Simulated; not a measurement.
# N8Hg4Ge4, a composed functional: a self-consistent calculation at fixed positions

Program: an electronic-structure code (development build), plane waves with its own PAW datasets. The cell is a known structure type with other elements put in, at an estimated volume. It was generated, and needn't be a real material.

## Input

Lengths are in Å, energies in eV and positions fractional. Keys for the starting density, mixing and convergence are left out.

```yaml
crystal:
  lattice:
    - [5.875609, 0.0, 0.0]
    - [0.0, 6.938907, 0.0]
    - [0.0, 0.0, 5.59551]
  atoms:
    - { symbol: "N", position: [0.07, 0.115, 0.365] }
    - { symbol: "N", position: [0.93, 0.885, 0.865] }
    - { symbol: "N", position: [0.43, 0.615, 0.865] }
    - { symbol: "N", position: [0.57, 0.385, 0.365] }
    - { symbol: Hg, position: [0.083, 0.62, 0.0] }
    - { symbol: Hg, position: [0.917, 0.38, 0.5] }
    - { symbol: Hg, position: [0.417, 0.12, 0.5] }
    - { symbol: Hg, position: [0.583, 0.88, 0.0] }
    - { symbol: Ge, position: [0.083, 0.125, 0.0] }
    - { symbol: Ge, position: [0.917, 0.875, 0.5] }
    - { symbol: Ge, position: [0.417, 0.625, 0.5] }
    - { symbol: Ge, position: [0.583, 0.375, 0.0] }
    - { symbol: "N", position: [0.095, 0.64, 0.385] }
    - { symbol: "N", position: [0.905, 0.36, 0.885] }
    - { symbol: "N", position: [0.405, 0.14, 0.885] }
    - { symbol: "N", position: [0.595, 0.86, 0.385] }
kpoints:
  mp_grid: { grid: [3, 3, 3], shift: [0.5, 0.0, 0.5] }
magnetization:
  spin_polarized: false
scf:
  occupations: { method: fermi_dirac }
  lower_state_search: "off"
hamiltonian:
  pseudopotentials: { kind: paw }
  xc:
    exchange: { pbe: { weight: 1.0, kappa: 1.003, mu: 0.2427 } }
    correlation: pbe
basis:
  ecutwfc: 420
```

## Result

- Free energy: -75743.6464 eV per cell, -4733.9779 eV per atom (its zero depends on the PAW datasets)
- Energy extrapolated to zero smearing: -75743.6439 eV per cell
- Valence electrons: 176
- k-points at the start of the run: 8
- Spin: not polarised

Electrons near each atom are the smooth valence density's integral over a sphere (radii in Å: N 1.02, Hg 1.40, Ge 1.40). The spheres may overlap, only waves up to 11 Å⁻¹ are summed, and the values aren't ionic charges.

| Atom | Electrons |
|---|---|
| N 1 | 4.82 |
| N 2 | 4.82 |
| N 3 | 4.82 |
| N 4 | 4.82 |
| Hg 5 | 18.85 |
| Hg 6 | 18.85 |
| Hg 7 | 18.85 |
| Hg 8 | 18.85 |
| Ge 9 | 13.22 |
| Ge 10 | 13.22 |
| Ge 11 | 13.22 |
| Ge 12 | 13.22 |
| N 13 | 4.83 |
| N 14 | 4.83 |
| N 15 | 4.83 |
| N 16 | 4.83 |

Long-wave Fourier components of the smooth valence density, as its integral over the cell times exp(-iG·r), in electrons:

| h k l | d, Å | Re | Im |
|---|---|---|---|
| 1 1 0 | 4.484 | -9.73 | 0.00 |
| 1 -1 0 | 4.484 | -9.73 | 0.00 |
| 0 1 1 | 4.356 | 0.21 | 8.79 |
| 0 1 -1 | 4.356 | -0.21 | 8.79 |
| 1 1 1 | 3.499 | -0.11 | 4.91 |
| 1 1 -1 | 3.499 | 0.11 | 4.91 |
| 1 -1 1 | 3.499 | -0.11 | 4.91 |
| 1 -1 -1 | 3.499 | 0.11 | 4.91 |
| 0 2 0 | 3.470 | 2.59 | 0.00 |
| 1 2 0 | 2.987 | -57.1 | 0.00 |
| 1 -2 0 | 2.987 | 57.1 | 0.00 |
| 2 0 0 | 2.938 | 57.4 | 0.00 |
| 0 0 2 | 2.798 | 83.8 | 25.6 |
| 2 1 0 | 2.705 | 7.78 | 0.00 |

This state isn't known to be the ground state.
